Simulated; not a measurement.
# Sr2F2Cr2As2, PBEsol: a self-consistent calculation at fixed positions

Program: an electronic-structure code (development build), plane waves with its own PAW datasets. The cell is a known structure type with other elements put in, at an estimated volume. It was generated, and needn't be a real material.

## Input

Lengths are in Å, energies in eV and positions fractional. Keys for the starting density, mixing and convergence are left out.

```yaml
crystal:
  lattice:
    - [4.072155, 0.0, 0.0]
    - [0.0, 4.072155, 0.0]
    - [0.0, 0.0, 9.102166]
  atoms:
    - { symbol: Sr, position: [0.25, 0.25, 0.3424] }
    - { symbol: Sr, position: [0.75, 0.75, 0.6576] }
    - { symbol: F, position: [0.25, 0.75, 0.5] }
    - { symbol: F, position: [0.75, 0.25, 0.5] }
    - { symbol: Cr, position: [0.25, 0.75, 0.0], spin: 3, spin_axis: [0.0, 0.0, 1.0] }
    - { symbol: Cr, position: [0.75, 0.25, 0.0], spin: -3, spin_axis: [0.0, 0.0, 1.0] }
    - { symbol: As, position: [0.75, 0.75, 0.1642] }
    - { symbol: As, position: [0.25, 0.25, 0.8358] }
kpoints:
  mp_grid: { grid: [5, 5, 2], shift: [0.0, 0.0, 0.0] }
magnetization:
  noncollinear: true
  spin_orbit: false
scf:
  occupations: { method: methfessel_paxton, width: 0.0448 }
hamiltonian:
  pseudopotentials: { kind: paw }
  xc: pbesol
basis:
  ecutwfc: 420
```

## Result

- Free energy: -24918.2714 eV per cell, -3114.7839 eV per atom (its zero depends on the PAW datasets)
- Energy extrapolated to zero smearing: -24918.2710 eV per cell
- Valence electrons: 92
- k-points at the start of the run: 12
- Spin: spinor wavefunctions
- Total spin moment of the cell: about (0.0, 0.0, 0.0) μB

Electrons near each atom are the smooth valence density's integral over a sphere (radii in Å: Sr 1.40, F 0.96, Cr 1.40, As 1.40). The spheres may overlap, only waves up to 11 Å⁻¹ are summed, and the values aren't ionic charges. The spin moments are the program's own, under a smooth weight round each atom that overlaps its neighbours', so an atom can show some of a neighbour's spin and they needn't add up to the total.

| Atom | Electrons | Spin moment (x, y, z), μB |
|---|---|---|
| Sr 1 | 8.05 | 0.00, 0.00, 0.00 |
| Sr 2 | 8.05 | 0.00, 0.00, 0.00 |
| F 3 | 6.71 | 0.00, 0.00, -0.01 |
| F 4 | 6.71 | 0.00, 0.00, 0.01 |
| Cr 5 | 13.31 | 0.00, 0.00, 2.40 |
| Cr 6 | 13.31 | 0.00, 0.00, -2.40 |
| As 7 | 14.28 | 0.00, 0.00, 0.00 |
| As 8 | 14.28 | 0.00, 0.00, 0.00 |

Long-wave Fourier components of the smooth valence density, as its integral over the cell times exp(-iG·r), in electrons:

| h k l | d, Å | Re | Im |
|---|---|---|---|
| 0 0 1 | 9.102 | 17.8 | 0.00 |
| 0 0 2 | 4.551 | 18.6 | 0.00 |
| 0 1 1 | 3.717 | 9.95 | 0.00 |
| 0 1 -1 | 3.717 | -9.95 | 0.00 |
| 1 0 1 | 3.717 | 9.95 | 0.00 |
| 1 0 -1 | 3.717 | -9.95 | 0.00 |
| 0 1 2 | 3.035 | 26.5 | 0.00 |
| 0 1 -2 | 3.035 | -26.5 | 0.00 |
| 1 0 2 | 3.035 | 26.5 | 0.00 |
| 1 0 -2 | 3.035 | -26.5 | 0.00 |
| 0 0 3 | 3.034 | -3.31 | 0.00 |
| 1 1 0 | 2.879 | 0.49 | 0.00 |
| 1 -1 0 | 2.879 | -0.49 | 0.00 |
| 1 1 1 | 2.745 | 1.93 | 0.00 |

This state isn't known to be the ground state.
